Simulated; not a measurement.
# S4Fe2, r2SCAN +U: a self-consistent calculation at fixed positions

Program: an electronic-structure code (development build), plane waves with its own PAW datasets. The cell is a known structure type with other elements put in, at an estimated volume. It was generated, and needn't be a real material.

## Input

Lengths are in Å, energies in eV and positions fractional. Keys for the starting density, mixing and convergence are left out.

```yaml
crystal:
  lattice:
    - [3.586154, 0.0, 0.0]
    - [0.0, 3.586154, 0.0]
    - [0.0, 0.0, 7.316632]
  atoms:
    - { symbol: S, position: [0.0, 0.0, 0.0], spin: 0.0 }
    - { symbol: S, position: [0.5, 0.5, 0.0], spin: 0.0 }
    - { symbol: S, position: [0.5, 0.0, 0.63], spin: 0.0 }
    - { symbol: S, position: [0.0, 0.5, 0.37], spin: 0.0 }
    - { symbol: Fe, position: [0.5, 0.0, 0.27], spin: 4.0 }
    - { symbol: Fe, position: [0.0, 0.5, 0.73], spin: 4.0 }
kpoints:
  mp_grid: { grid: [5, 5, 3], shift: [0.0, 0.0, 0.0] }
magnetization:
  spin_polarized: true
scf:
  occupations: { method: fermi_dirac }
hamiltonian:
  pseudopotentials: { kind: paw }
  xc: r2scan
  hubbard:
    projectors: all-electron-ortho-atomic
    sites: [{ species: Fe, l: d, u_eff: 4.66 }]
basis:
  ecutwfc: 500
```

## Result

- Free energy: -12590.9051 eV per cell, -2098.4842 eV per atom (its zero depends on the PAW datasets)
- Energy extrapolated to zero smearing: -12590.8405 eV per cell
- Valence electrons: 56
- k-points at the start of the run: 12
- Spin: collinear
- Total spin moment of the cell: about 6.6 μB

Electrons near each atom are the smooth valence density's integral over a sphere (radii in Å: S 1.32, Fe 1.40). The spheres may overlap, only waves up to 11 Å⁻¹ are summed, and the values aren't ionic charges. The spin moments are the program's own, from other spheres that don't overlap.

| Atom | Electrons | Spin moment, μB |
|---|---|---|
| S 1 | 5.34 | -0.03 |
| S 2 | 5.34 | -0.03 |
| S 3 | 5.30 | -0.31 |
| S 4 | 5.30 | -0.31 |
| Fe 5 | 15.02 | 3.61 |
| Fe 6 | 15.02 | 3.61 |

Long-wave Fourier components of the smooth valence density, as the integral over the cell of the density times exp(-iG·r), in electrons:

| h k l | d, Å | Re | Im |
|---|---|---|---|
| 0 0 1 | 7.317 | -0.60 | 0.00 |
| 0 0 2 | 3.658 | -17.9 | 0.00 |
| 0 1 1 | 3.220 | 0.00 | -18.9 |
| 0 1 -1 | 3.220 | 0.00 | 18.9 |
| 1 0 1 | 3.220 | 0.00 | 18.9 |
| 1 0 -1 | 3.220 | 0.00 | -18.9 |
| 0 1 2 | 2.561 | 0.00 | 1.31 |
| 0 1 -2 | 2.561 | 0.00 | -1.31 |
| 1 0 2 | 2.561 | 0.00 | -1.31 |
| 1 0 -2 | 2.561 | 0.00 | 1.31 |
| 1 1 0 | 2.536 | -20.1 | 0.00 |
| 1 -1 0 | 2.536 | -20.1 | 0.00 |
| 0 0 3 | 2.439 | 13.1 | 0.00 |
| 1 1 1 | 2.396 | 7.79 | 0.00 |

This state isn't known to be the ground state.
